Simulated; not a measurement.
# Br2N2Ca4, PBE: a self-consistent calculation at fixed positions

Program: an electronic-structure code (development build), plane waves with its own PAW datasets. The cell is a known structure type with other elements put in, then strained and with its atoms displaced. It was generated, and needn't be a real material.

## Input

Lengths are in Å, energies in eV and positions fractional. Keys for the starting density, mixing and convergence are left out.

```yaml
crystal:
  lattice:
    - [1.844039, 3.211507, -0.072679]
    - [-1.830421, 3.203645, -0.045687]
    - [-0.154426, -0.390981, 20.93965]
  atoms:
    - { symbol: Br, position: [0.403211, 0.284104, 0.748832] }
    - { symbol: Br, position: [0.607944, 0.701788, 0.266079] }
    - { symbol: "N", position: [0.929928, 0.027576, 0.016985] }
    - { symbol: "N", position: [0.084183, 0.00684, 0.503475] }
    - { symbol: Ca, position: [0.241718, 0.4256, 0.08833] }
    - { symbol: Ca, position: [0.578272, 0.6534, 0.584412] }
    - { symbol: Ca, position: [0.360161, 0.348002, 0.417013] }
    - { symbol: Ca, position: [0.672168, 0.691819, 0.906534] }
kpoints:
  mp_grid: { grid: [6, 6, 1], shift: [0.0, 0.5, 0.5] }
magnetization:
  spin_polarized: false
scf:
  occupations: { method: fermi_dirac }
  lower_state_search: "off"
hamiltonian:
  pseudopotentials: { kind: paw }
  xc: pbe
basis:
  ecutwfc: 420
```

## Result

- Free energy: -13603.8745 eV per cell, -1700.4843 eV per atom (its zero depends on the PAW datasets)
- Energy extrapolated to zero smearing: -13603.7889 eV per cell
- Valence electrons: 64
- k-points at the start of the run: 18
- Spin: not polarised

Electrons near each atom are the smooth valence density's integral over a sphere (radii in Å: Br 1.40, N 1.02, Ca 1.40). The spheres may overlap, only waves up to 11 Å⁻¹ are summed, and the values aren't ionic charges.

| Atom | Electrons |
|---|---|
| Br 1 | 5.94 |
| Br 2 | 5.94 |
| N 3 | 4.43 |
| N 4 | 4.49 |
| Ca 5 | 8.41 |
| Ca 6 | 8.42 |
| Ca 7 | 8.31 |
| Ca 8 | 8.27 |

Long-wave Fourier components of the smooth valence density, as the integral over the cell of the density times exp(-iG·r), in electrons:

| h k l | d, Å | Re | Im |
|---|---|---|---|
| 0 0 1 | 20.927 | -1.24 | -0.05 |
| 0 0 2 | 10.464 | 13.7 | 0.12 |
| 0 0 3 | 6.976 | -0.56 | -1.63 |
| 0 0 4 | 5.232 | 1.93 | -5.00 |
| 0 0 5 | 4.185 | -4.31 | -2.54 |
| 0 0 6 | 3.488 | -24.2 | -1.78 |
| 1 1 0 | 3.206 | -3.37 | -0.54 |
| 1 0 0 | 3.193 | -9.98 | -2.60 |
| 1 1 -1 | 3.187 | -9.62 | 3.92 |
| 0 1 0 | 3.183 | -8.44 | 1.97 |
| 1 0 -1 | 3.171 | 11.7 | 6.85 |
| 1 1 1 | 3.151 | 0.86 | 4.18 |
| 0 1 -1 | 3.149 | 2.92 | -0.04 |
| 0 1 1 | 3.144 | -3.62 | 3.02 |

This state isn't known to be the ground state.
